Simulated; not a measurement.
# O6W2, r2SCAN +U with spin-orbit coupling: a self-consistent calculation at fixed positions

Program: an electronic-structure code (development build), plane waves with its own PAW datasets. The cell is strained, with displaced atoms. It was generated, and needn't be a real material.

## Input

Lengths are in Å, energies in eV and positions fractional. Keys for the starting density, mixing and convergence are left out.

```yaml
crystal:
  lattice:
    - [5.72378189, 0.00057367, -0.00332804]
    - [0.00057367, 5.70715649, -5.022e-05]
    - [-0.00224245, -3.384e-05, 3.86775441]
  atoms:
    - { symbol: O, position: [0.21757353, 0.25012237, 0.44650856] }
    - { symbol: O, position: [0.74369734, 0.75779288, 0.56039437] }
    - { symbol: W, position: [0.23425616, 0.26218734, 0.91946693], spin: 1, spin_axis: [-0.00058, -1.0e-05, 1.0] }
    - { symbol: W, position: [0.7369484, 0.75944881, 0.06319556], spin: 1, spin_axis: [-0.00058, -1.0e-05, 1.0] }
    - { symbol: O, position: [0.99375553, 0.02574614, 0.99989286] }
    - { symbol: O, position: [0.49246429, 0.98158289, 0.00776501] }
    - { symbol: O, position: [0.50831277, 0.50350432, 0.9725525] }
    - { symbol: O, position: [0.01190126, 0.49725353, 0.02278025] }
kpoints:
  mp_grid: { grid: [3, 3, 5], shift: [0.5, 0.5, 0.0] }
magnetization:
  noncollinear: true
  spin_orbit: true
scf:
  occupations: { method: fermi_dirac }
hamiltonian:
  pseudopotentials: { kind: paw_fr }
  xc: r2scan
  hubbard:
    projectors: all-electron-ortho-atomic
    sites: [{ species: W, l: d, u_eff: 1.27 }]
basis:
  ecutwfc: 500
```

## Result

- Free energy: -24154.5596 eV per cell, -3019.3199 eV per atom (its zero depends on the PAW datasets)
- Energy extrapolated to zero smearing: -24154.5585 eV per cell
- Valence electrons: 64
- k-points at the start of the run: 45
- Spin: spinor wavefunctions, with every site's spin moment under 0.01 μB

Electrons near each atom are the smooth valence density's integral over a sphere (radii in Å: O 0.95, W 1.40). The spheres may overlap, only waves up to 11 Å⁻¹ are summed, and the values aren't ionic charges.

| Atom | Electrons |
|---|---|
| O 1 | 5.79 |
| O 2 | 5.77 |
| W 3 | 12.79 |
| W 4 | 12.64 |
| O 5 | 5.67 |
| O 6 | 5.67 |
| O 7 | 5.66 |
| O 8 | 5.69 |

Eigenvalues of the Hubbard occupation matrices (spin and orbital together):

- W 3 5d: 0.33 0.33 0.34 0.34 0.35 0.35 0.38 0.38 0.39 0.39
- W 4 5d: 0.32 0.32 0.34 0.34 0.35 0.35 0.38 0.38 0.38 0.38

Long-wave Fourier components of the smooth valence density, as the integral over the cell of the density times exp(-iG·r), in electrons:

| h k l | d, Å | Re | Im |
|---|---|---|---|
| 1 0 0 | 5.724 | 1.11 | -0.04 |
| 0 1 0 | 5.707 | -0.03 | -0.23 |
| 1 1 0 | 4.042 | -28.2 | -3.01 |
| 1 -1 0 | 4.041 | 28.0 | 6.17 |
| 0 0 1 | 3.868 | 26.4 | 1.01 |
| 1 0 -1 | 3.206 | -3.79 | 1.16 |
| 1 0 1 | 3.203 | 2.56 | -0.75 |
| 0 1 -1 | 3.202 | -3.55 | 0.98 |
| 0 1 1 | 3.202 | 2.96 | -0.49 |
| 2 0 0 | 2.862 | -4.17 | -4.97 |
| 0 2 0 | 2.854 | -4.82 | 1.87 |
| 1 1 -1 | 2.796 | -3.44 | -1.48 |
| 1 -1 -1 | 2.795 | 3.43 | -0.22 |
| 1 1 1 | 2.793 | -3.86 | -0.15 |

This state isn't known to be the ground state.
